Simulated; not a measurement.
# I2Tb2O2, PBEsol with spin-orbit coupling: a self-consistent calculation at fixed positions

Program: an electronic-structure code (development build), plane waves with its own PAW datasets. The cell is a known structure type with other elements put in, at an estimated volume. It was generated, and needn't be a real material.

## Input

Lengths are in Å, energies in eV and positions fractional. Keys for the starting density, mixing and convergence are left out.

```yaml
crystal:
  lattice:
    - [4.063887, 0.0, 0.0]
    - [0.0, 4.063887, 0.0]
    - [0.0, 0.0, 9.32536]
  atoms:
    - { symbol: I, position: [0.25, 0.25, 0.649] }
    - { symbol: I, position: [0.75, 0.75, 0.351] }
    - { symbol: Tb, position: [0.25, 0.25, 0.206], spin: 6, spin_axis: [1.0, 0.0, 0.0] }
    - { symbol: Tb, position: [0.75, 0.75, 0.794], spin: 6, spin_axis: [1.0, 0.0, 0.0] }
    - { symbol: O, position: [0.75, 0.25, 0.0] }
    - { symbol: O, position: [0.25, 0.75, 0.0] }
kpoints:
  mp_grid: { grid: [5, 5, 2], shift: [0.5, 0.5, 0.0] }
magnetization:
  noncollinear: true
  spin_orbit: true
scf:
  occupations: { method: fermi_dirac, width: 0.0106 }
hamiltonian:
  pseudopotentials: { kind: paw_fr }
  xc: pbesol
basis:
  ecutwfc: 420
```

## Result

- Free energy: -35691.6928 eV per cell, -5948.6155 eV per atom (its zero depends on the PAW datasets)
- Energy extrapolated to zero smearing: -35691.6885 eV per cell
- Valence electrons: 84
- k-points at the start of the run: 18
- Spin: spinor wavefunctions
- Total spin moment of the cell: about (10.4, 0.0, 0.0) μB

Electrons near each atom are the smooth valence density's integral over a sphere (radii in Å: I 1.40, Tb 1.40, O 0.95). The spheres may overlap, only waves up to 11 Å⁻¹ are summed, and the values aren't ionic charges. The spin moments are the program's own, under a smooth weight round each atom that overlaps its neighbours', so an atom can show some of a neighbour's spin and they needn't add up to the total.

| Atom | Electrons | Spin moment (x, y, z), μB |
|---|---|---|
| I 1 | 15.18 | -0.01, 0.00, 0.00 |
| I 2 | 15.18 | -0.01, 0.00, 0.00 |
| Tb 3 | 16.57 | 5.36, 0.00, 0.00 |
| Tb 4 | 16.57 | 5.36, 0.00, 0.00 |
| O 5 | 5.35 | -0.34, 0.00, 0.00 |
| O 6 | 5.35 | -0.34, 0.00, 0.00 |

Long-wave Fourier components of the smooth valence density, as its integral over the cell times exp(-iG·r), in electrons:

| h k l | d, Å | Re | Im |
|---|---|---|---|
| 0 0 1 | 9.325 | 2.71 | 0.00 |
| 0 0 2 | 4.663 | -22.1 | 0.00 |
| 0 1 1 | 3.725 | -6.35 | 0.00 |
| 0 1 -1 | 3.725 | 6.35 | 0.00 |
| 1 0 1 | 3.725 | -6.37 | 0.00 |
| 1 0 -1 | 3.725 | 6.37 | 0.00 |
| 0 0 3 | 3.108 | 11.5 | 0.00 |
| 0 1 2 | 3.064 | -32.0 | 0.00 |
| 0 1 -2 | 3.064 | 32.0 | 0.00 |
| 1 0 2 | 3.064 | -31.9 | 0.00 |
| 1 0 -2 | 3.064 | 31.9 | 0.00 |
| 1 1 0 | 2.874 | -33.2 | 0.00 |
| 1 -1 0 | 2.874 | 33.2 | 0.00 |
| 1 1 1 | 2.746 | 13.5 | 0.00 |

A later search on this cell and these settings reached a state 9.9 meV per atom lower, so the state above isn't the ground state. An open f shell has many self-consistent states, and a run often ends in a higher one.
